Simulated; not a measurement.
# Sr3F6Co2, a composed functional: a self-consistent calculation at fixed positions

Program: an electronic-structure code (development build), plane waves with its own PAW datasets. The cell is a crystal's, with a point defect. It was generated, and needn't be a real material.

## Input

Lengths are in Å, energies in eV and positions fractional. Keys for the starting density, mixing and convergence are left out.

```yaml
crystal:
  lattice:
    - [5.031755, 5.156629, -0.002644]
    - [2.509227, -2.571824, -0.00065]
    - [-0.921363, -2.574792, -11.241645]
  atoms:
    - { symbol: Sr, position: [0.10201, 0.426042, 0.735183] }
    - { symbol: Sr, position: [0.589506, 0.477634, 0.724795] }
    - { symbol: Sr, position: [0.408139, 0.563748, 0.273566] }
    - { symbol: F, position: [0.832585, 0.023694, 0.644349] }
    - { symbol: F, position: [0.326845, 0.980245, 0.65499] }
    - { symbol: F, position: [0.657343, 0.986779, 0.343609] }
    - { symbol: F, position: [0.174138, 0.02994, 0.346727] }
    - { symbol: Co, position: [0.756412, 0.018046, 0.492155] }
    - { symbol: Co, position: [0.282272, 0.010056, 0.494939] }
    - { symbol: F, position: [0.498062, 0.541963, 0.500338] }
    - { symbol: F, position: [0.01352, 0.505461, 0.491728] }
kpoints:
  mp_grid: { grid: [3, 5, 2], shift: [0.0, 0.5, 0.5] }
magnetization:
  spin_polarized: false
scf:
  occupations: { method: fermi_dirac }
  lower_state_search: "off"
hamiltonian:
  pseudopotentials: { kind: paw }
  xc: { exchange: { rpw86: 0.43, b88: 0.57 }, correlation: pbesol }
basis:
  ecutwfc: 420
```

## Result

- Free energy: -25902.2235 eV per cell, -2354.7476 eV per atom (its zero depends on the PAW datasets)
- Energy extrapolated to zero smearing: -25901.9857 eV per cell
- Valence electrons: 106
- k-points at the start of the run: 15
- Spin: not polarised

Electrons near each atom are the smooth valence density's integral over a sphere (radii in Å: Sr 1.40, F 0.96, Co 1.39). The spheres may overlap, only waves up to 11 Å⁻¹ are summed, and the values aren't ionic charges.

| Atom | Electrons |
|---|---|
| Sr 1 | 7.99 |
| Sr 2 | 7.99 |
| Sr 3 | 7.98 |
| F 4 | 6.79 |
| F 5 | 6.76 |
| F 6 | 6.79 |
| F 7 | 6.76 |
| Co 8 | 17.35 |
| Co 9 | 17.23 |
| F 10 | 6.66 |
| F 11 | 6.60 |

Long-wave Fourier components of the smooth valence density, as its integral over the cell times exp(-iG·r), in electrons:

| h k l | d, Å | Re | Im |
|---|---|---|---|
| 0 0 1 | 11.242 | -66.5 | 7.18 |
| 1 0 0 | 7.037 | -10.1 | -5.77 |
| 1 0 -1 | 6.635 | 7.38 | -5.73 |
| 0 0 2 | 5.621 | 13.6 | 1.75 |
| 1 0 1 | 5.464 | 0.69 | 6.79 |
| 1 0 -2 | 4.935 | 2.24 | 5.60 |
| 1 0 2 | 3.996 | 4.61 | 2.84 |
| 0 0 3 | 3.747 | -9.51 | -8.44 |
| 1 0 -3 | 3.646 | -2.81 | 3.35 |
| 2 0 -1 | 3.583 | 21.4 | -7.11 |
| 0 1 0 | 3.574 | 23.4 | -2.48 |
| 2 0 0 | 3.518 | -19.9 | 0.26 |
| 0 1 1 | 3.510 | -21.7 | -5.04 |
| 2 0 -2 | 3.317 | -29.5 | 12.0 |

This state isn't known to be the ground state.
